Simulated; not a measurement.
# NiCl2, PBE: a self-consistent calculation at fixed positions

Program: an electronic-structure code (development build), plane waves with its own PAW datasets. The cell is a known structure type with other elements put in, at an estimated volume. It was generated, and needn't be a real material.

## Input

Lengths are in Å, energies in eV and positions fractional. Keys for the starting density, mixing and convergence are left out.

```yaml
crystal:
  lattice:
    - [1.74323686, 3.01937157, 0.0]
    - [-1.74323686, 3.01937157, 0.0]
    - [0.0, 0.0, 5.79815782]
  atoms:
    - { symbol: Ni, position: [0.0, 0.0, 0.0], spin: 2, spin_axis: [1.0, 0.0, 0.0] }
    - { symbol: Cl, position: [0.33333, 0.33334, 0.25] }
    - { symbol: Cl, position: [0.66667, 0.66666, 0.75] }
kpoints:
  mp_grid: { grid: [6, 6, 3], shift: [0.0, 0.0, 0.0] }
magnetization:
  noncollinear: true
  spin_orbit: false
  spin_spiral: { q: [0.2, 0.0, 0.0] }
scf:
  occupations: { method: cold, width: 0.107 }
hamiltonian:
  pseudopotentials: { kind: paw }
  xc: pbe
basis:
  ecutwfc: 420
```

## Result

- Free energy: -8000.4319 eV per cell, -2666.8106 eV per atom (its zero depends on the PAW datasets)
- Energy extrapolated to zero smearing: -8000.4319 eV per cell
- Valence electrons: 32
- k-points at the start of the run: 34
- Spin: spinor wavefunctions

Electrons near each atom are the smooth valence density's integral over a sphere (radii in Å: Ni 1.38, Cl 1.28). The spheres may overlap, only waves up to 11 Å⁻¹ are summed, and the values aren't ionic charges. The spin moments are the program's own, under a smooth weight round each atom that overlaps its neighbours', so an atom can show some of a neighbour's spin and they needn't add up to the total. Each is in the spiral's frame at its atom.

| Atom | Electrons | Spin moment (x, y, z), μB |
|---|---|---|
| Ni 1 | 17.11 | 1.45, 0.00, 0.00 |
| Cl 2 | 6.19 | 0.17, -0.01, 0.00 |
| Cl 3 | 6.19 | 0.17, 0.01, 0.00 |

Long-wave Fourier components of the smooth valence density, as the integral over the cell of the density times exp(-iG·r), in electrons:

| h k l | d, Å | Re | Im |
|---|---|---|---|
| 0 0 1 | 5.798 | 16.4 | 0.00 |
| 0 1 0 | 3.019 | 9.99 | 0.00 |
| 1 0 0 | 3.019 | 9.99 | 0.00 |
| 1 1 0 | 3.019 | 9.99 | 0.00 |
| 0 0 2 | 2.899 | 6.65 | 0.00 |
| 0 1 1 | 2.678 | 7.67 | 0.00 |
| 0 1 -1 | 2.678 | 17.7 | 0.00 |
| 1 0 1 | 2.678 | 7.67 | 0.00 |
| 1 0 -1 | 2.678 | 17.7 | 0.00 |
| 1 1 1 | 2.678 | 17.7 | 0.00 |
| 1 1 -1 | 2.678 | 7.67 | 0.00 |
| 0 1 2 | 2.091 | 12.4 | 0.00 |
| 0 1 -2 | 2.091 | 12.5 | 0.00 |
| 1 0 2 | 2.091 | 12.4 | 0.00 |

This state isn't known to be the ground state.
